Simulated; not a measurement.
# O4Na2Mn2, PBE with spin-orbit coupling: a self-consistent calculation at fixed positions

Program: an electronic-structure code (development build), plane waves with its own PAW datasets. The cell matches entry 1527537 of the Crystallography Open Database, at 0.979 times its volume per atom.

## Input

Lengths are in Å, energies in eV and positions fractional. Keys for the starting density, mixing and convergence are left out.

```yaml
crystal:
  lattice:
    - [2.83849084, 0.0, 0.0]
    - [0.0, 6.29253408, 0.0]
    - [0.0, 0.0, 4.75067459]
  atoms:
    - { symbol: O, position: [0.25, 0.172, 0.75] }
    - { symbol: O, position: [0.75, 0.828, 0.25] }
    - { symbol: Na, position: [0.25, 0.133, 0.25] }
    - { symbol: Na, position: [0.75, 0.867, 0.75] }
    - { symbol: O, position: [0.25, 0.582, 0.75] }
    - { symbol: O, position: [0.75, 0.418, 0.25] }
    - { symbol: Mn, position: [0.25, 0.6265, 0.25], spin: 4.5, spin_axis: [0.9018, -0.11175, 0.41745] }
    - { symbol: Mn, position: [0.75, 0.3735, 0.75], spin: 4.5, spin_axis: [0.9018, -0.11175, 0.41745] }
kpoints:
  mp_grid: { grid: [6, 3, 4], shift: [0.0, 0.0, 0.0] }
magnetization:
  noncollinear: true
  spin_orbit: true
scf:
  occupations: { method: fermi_dirac }
hamiltonian:
  pseudopotentials: { kind: paw_fr }
  xc: pbe
total_charge: 2
basis:
  ecutwfc: 420
```

## Result

- Free energy: -13061.9464 eV per cell, -1632.7433 eV per atom (its zero depends on the PAW datasets)
- Energy extrapolated to zero smearing: -13061.9028 eV per cell
- Valence electrons: 70
- k-points at the start of the run: 38
- Spin: spinor wavefunctions
- Total spin moment of the cell: about (0.0, -0.1, 6.0) μB

Electrons near each atom are the smooth valence density's integral over a sphere (radii in Å: O 0.95, Na 1.40, Mn 1.40). The spheres may overlap, only waves up to 11 Å⁻¹ are summed, and the values aren't ionic charges. The spin moments are the program's own, under a smooth weight round each atom that overlaps its neighbours', so an atom can show some of a neighbour's spin and they needn't add up to the total.

| Atom | Electrons | Spin moment (x, y, z), μB |
|---|---|---|
| O 1 | 5.55 | 0.00, 0.00, 0.24 |
| O 2 | 5.55 | 0.00, 0.00, 0.24 |
| Na 3 | 8.43 | 0.00, 0.00, 0.00 |
| Na 4 | 8.43 | 0.00, 0.00, 0.00 |
| O 5 | 5.56 | 0.00, 0.00, 0.23 |
| O 6 | 5.56 | 0.00, 0.00, 0.23 |
| Mn 7 | 14.84 | 0.02, -0.04, 2.90 |
| Mn 8 | 14.84 | 0.02, -0.04, 2.90 |

Long-wave Fourier components of the smooth valence density, as its integral over the cell times exp(-iG·r), in electrons:

| h k l | d, Å | Re | Im |
|---|---|---|---|
| 0 1 0 | 6.293 | -12.2 | 0.00 |
| 0 1 1 | 3.792 | 9.40 | 0.00 |
| 0 1 -1 | 3.792 | -9.40 | 0.00 |
| 0 2 0 | 3.146 | -2.20 | 0.00 |
| 0 2 1 | 2.623 | -17.7 | 0.00 |
| 0 2 -1 | 2.623 | 17.7 | 0.00 |
| 1 1 0 | 2.587 | 0.67 | 0.00 |
| 1 -1 0 | 2.587 | -0.67 | 0.00 |
| 1 0 1 | 2.437 | -14.8 | 0.00 |
| 1 0 -1 | 2.437 | 14.8 | 0.00 |
| 0 0 2 | 2.375 | -44.1 | 0.00 |
| 1 1 1 | 2.272 | 1.08 | 0.00 |
| 1 1 -1 | 2.272 | -1.08 | 0.00 |
| 1 -1 1 | 2.272 | 1.08 | 0.00 |

This state isn't known to be the ground state.
